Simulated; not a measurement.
# Si4CaBaO8, PBE: a self-consistent calculation at fixed positions

Program: an electronic-structure code (development build), plane waves with its own PAW datasets. The cell is a known structure type with other elements put in, then strained and with its atoms displaced. It was generated, and needn't be a real material.

## Input

Lengths are in Å, energies in eV and positions fractional. Keys for the starting density, mixing and convergence are left out.

```yaml
crystal:
  lattice:
    - [0.060289, 0.011953, 5.103749]
    - [4.109405, -4.584898, 2.589419]
    - [4.143008, 4.669053, -2.493004]
  atoms:
    - { symbol: Si, position: [0.67206, 0.133946, 0.493901] }
    - { symbol: Si, position: [0.29487, 0.877137, 0.545758] }
    - { symbol: Si, position: [0.621468, 0.550633, 0.869576] }
    - { symbol: Si, position: [0.26178, 0.470019, 0.098725] }
    - { symbol: Ca, position: [0.87295, 0.491675, 0.475613] }
    - { symbol: Ba, position: [0.037844, 0.989775, 0.973174] }
    - { symbol: O, position: [0.284565, 0.130098, 0.459892] }
    - { symbol: O, position: [0.959763, 0.853547, 0.549835] }
    - { symbol: O, position: [0.271052, 0.549453, 0.842274] }
    - { symbol: O, position: [0.93941, 0.456055, 0.135512] }
    - { symbol: O, position: [0.408218, 0.6832, 0.333681] }
    - { symbol: O, position: [0.788324, 0.305465, 0.675743] }
    - { symbol: O, position: [0.599979, 0.166886, 0.199007] }
    - { symbol: O, position: [0.5648, 0.820628, 0.82889] }
kpoints:
  mp_grid: { grid: [4, 3, 3], shift: [0.0, 0.5, 0.0] }
magnetization:
  spin_polarized: false
scf:
  occupations: { method: fermi_dirac, width: 0.0463 }
  lower_state_search: "off"
hamiltonian:
  pseudopotentials: { kind: paw }
  xc: pbe
basis:
  ecutwfc: 420
```

## Result

- Free energy: -14855.3463 eV per cell, -1061.0962 eV per atom (its zero depends on the PAW datasets)
- Energy extrapolated to zero smearing: -14855.3325 eV per cell
- Valence electrons: 84
- k-points at the start of the run: 19
- Spin: not polarised

Electrons near each atom are the smooth valence density's integral over a sphere (radii in Å: Si 1.40, Ca 1.40, Ba 1.40, O 0.95). The spheres may overlap, only waves up to 11 Å⁻¹ are summed, and the values aren't ionic charges.

| Atom | Electrons |
|---|---|
| Si 1 | 5.05 |
| Si 2 | 4.58 |
| Si 3 | 4.59 |
| Si 4 | 3.91 |
| Ca 5 | 8.61 |
| Ba 6 | 7.38 |
| O 7 | 5.67 |
| O 8 | 5.75 |
| O 9 | 5.75 |
| O 10 | 5.72 |
| O 11 | 5.75 |
| O 12 | 5.88 |
| O 13 | 5.57 |
| O 14 | 5.70 |

Long-wave Fourier components of the smooth valence density, as its integral over the cell times exp(-iG·r), in electrons:

| h k l | d, Å | Re | Im |
|---|---|---|---|
| 0 0 1 | 6.224 | -7.08 | 1.55 |
| 0 1 0 | 6.100 | -4.99 | 0.82 |
| 0 1 -1 | 4.632 | 4.39 | -0.34 |
| 1 0 0 | 4.478 | 3.51 | 3.34 |
| 1 1 -1 | 4.462 | 2.19 | 0.41 |
| 1 1 0 | 4.386 | 4.09 | -6.40 |
| 1 0 -1 | 4.295 | 0.05 | -5.21 |
| 0 1 1 | 4.125 | -7.42 | 2.75 |
| 1 0 1 | 3.208 | -4.28 | -1.15 |
| 1 2 -1 | 3.162 | -8.17 | -1.08 |
| 1 1 -2 | 3.160 | -9.97 | -3.31 |
| 1 -1 0 | 3.139 | -10.2 | -0.59 |
| 0 0 2 | 3.112 | 5.13 | 3.04 |
| 1 1 1 | 3.081 | 2.91 | 9.22 |

This state isn't known to be the ground state.
